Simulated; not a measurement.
# NbAg, PBE: a self-consistent calculation at fixed positions

Program: an electronic-structure code (development build), plane waves with its own PAW datasets. The cell is a known structure type with other elements put in, then strained and with its atoms displaced. It was generated, and needn't be a real material.

## Input

Lengths are in Å, energies in eV and positions fractional. Keys for the starting density, mixing and convergence are left out.

```yaml
crystal:
  lattice:
    - [3.249086, 0.050513, -0.009684]
    - [0.050513, 3.257215, -0.00696]
    - [-0.009684, -0.00696, 3.214879]
  atoms:
    - { symbol: Nb, position: [0.515791, 0.498733, 0.512965] }
    - { symbol: Ag, position: [0.002006, 0.995886, 0.996259] }
kpoints:
  mp_grid: { grid: [6, 6, 6], shift: [0.0, 0.0, 0.0] }
magnetization:
  spin_polarized: false
scf:
  occupations: { method: fermi_dirac }
  lower_state_search: "off"
hamiltonian:
  pseudopotentials: { kind: paw }
  xc: pbe
basis:
  ecutwfc: 420
```

## Result

- Free energy: -12141.7442 eV per cell, -6070.8721 eV per atom (its zero depends on the PAW datasets)
- Energy extrapolated to zero smearing: -12141.7201 eV per cell
- Valence electrons: 32
- k-points at the start of the run: 112
- Spin: not polarised

Electrons near each atom are the smooth valence density's integral over a sphere (radii in Å: Nb 1.40, Ag 1.40). The spheres may overlap, only waves up to 11 Å⁻¹ are summed, and the values aren't ionic charges.

| Atom | Electrons |
|---|---|
| Nb 1 | 11.28 |
| Ag 2 | 18.43 |

Long-wave Fourier components of the smooth valence density, as its integral over the cell times exp(-iG·r), in electrons:

| h k l | d, Å | Re | Im |
|---|---|---|---|
| 0 1 0 | 3.256 | 5.97 | 0.29 |
| 1 0 0 | 3.248 | 6.01 | 0.57 |
| 0 0 1 | 3.215 | 5.98 | 0.91 |
| 1 1 0 | 2.336 | 14.8 | -0.30 |
| 0 1 -1 | 2.292 | 14.5 | 0.44 |
| 1 0 -1 | 2.292 | 14.5 | -0.44 |
| 0 1 1 | 2.283 | 14.4 | 0.14 |
| 1 0 1 | 2.278 | 14.3 | -0.72 |
| 1 -1 0 | 2.265 | 14.2 | -0.86 |
| 1 1 -1 | 1.896 | 4.34 | -0.05 |
| 1 1 1 | 1.883 | 4.35 | 0.84 |
| 1 -1 -1 | 1.852 | 4.21 | -0.37 |
| 1 -1 1 | 1.850 | 4.27 | 0.48 |
| 0 2 0 | 1.628 | 8.35 | 0.35 |

This state isn't known to be the ground state.
